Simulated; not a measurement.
# Ni2Ga3, r2SCANh: a self-consistent calculation at fixed positions

Program: an electronic-structure code (development build), plane waves with its own PAW datasets. The cell is strained, with displaced atoms. It was generated, and needn't be a real material.

## Input

Lengths are in Å, energies in eV and positions fractional. Keys for the starting density, mixing and convergence are left out.

```yaml
crystal:
  lattice:
    - [2.096433, 3.578175, 0.074622]
    - [-2.085946, 3.57212, 0.009083]
    - [0.079133, 0.058351, 4.870865]
  atoms:
    - { symbol: Ni, position: [0.313535, 0.3182, 0.130154], spin: 2.0 }
    - { symbol: Ni, position: [0.626445, 0.67434, 0.84039], spin: 2.0 }
    - { symbol: Ga, position: [0.006968, 0.002153, 0.996249] }
    - { symbol: Ga, position: [0.305336, 0.346855, 0.634333] }
    - { symbol: Ga, position: [0.648122, 0.696613, 0.383917] }
kpoints:
  mp_grid: { grid: [3, 3, 2], shift: [0, 0, 0] }
magnetization:
  spin_polarized: true
scf:
  occupations: { method: fermi_dirac }
hamiltonian:
  pseudopotentials: { kind: paw }
  xc: r2scanh
basis:
  ecutwfc: 500
```

## Result

The hybrid ran on the mesh above. Its free energy and density were then corrected to a 5×5×4 mesh, by adding the change that an r2SCAN run showed between the two meshes.

- Free energy: -23059.2312 eV per cell, -4611.8462 eV per atom (its zero depends on the PAW datasets)
- Valence electrons: 75
- k-points at the start of the run: 10
- Spin: collinear, with every site's spin moment under 0.01 μB

Electrons near each atom are the smooth valence density's integral over a sphere (radii in Å: Ni 1.38, Ga 1.40). The spheres may overlap, only waves up to 11 Å⁻¹ are summed, and the values aren't ionic charges.

| Atom | Electrons |
|---|---|
| Ni 1 | 17.94 |
| Ni 2 | 18.00 |
| Ga 3 | 12.22 |
| Ga 4 | 12.24 |
| Ga 5 | 12.24 |

Long-wave Fourier components of the smooth valence density, as its integral over the cell times exp(-iG·r), in electrons:

| h k l | d, Å | Re | Im |
|---|---|---|---|
| 0 0 1 | 4.868 | 15.1 | 2.99 |
| 1 0 0 | 3.613 | -15.6 | -4.91 |
| 0 1 0 | 3.605 | -12.0 | 0.78 |
| 1 1 0 | 3.574 | -16.0 | -3.84 |
| 1 0 1 | 2.957 | 0.13 | -6.23 |
| 0 1 -1 | 2.919 | 15.4 | -0.71 |
| 1 1 1 | 2.914 | 15.3 | 2.87 |
| 0 1 1 | 2.876 | -0.64 | -6.23 |
| 1 1 -1 | 2.849 | -0.17 | -2.72 |
| 1 0 -1 | 2.848 | 12.3 | -0.80 |
| 0 0 2 | 2.434 | 2.09 | -0.75 |
| 1 -1 0 | 2.090 | 42.1 | 7.34 |
| 2 1 0 | 2.072 | 40.9 | 9.89 |
| 1 2 0 | 2.068 | 41.9 | 2.71 |

This state isn't known to be the ground state.
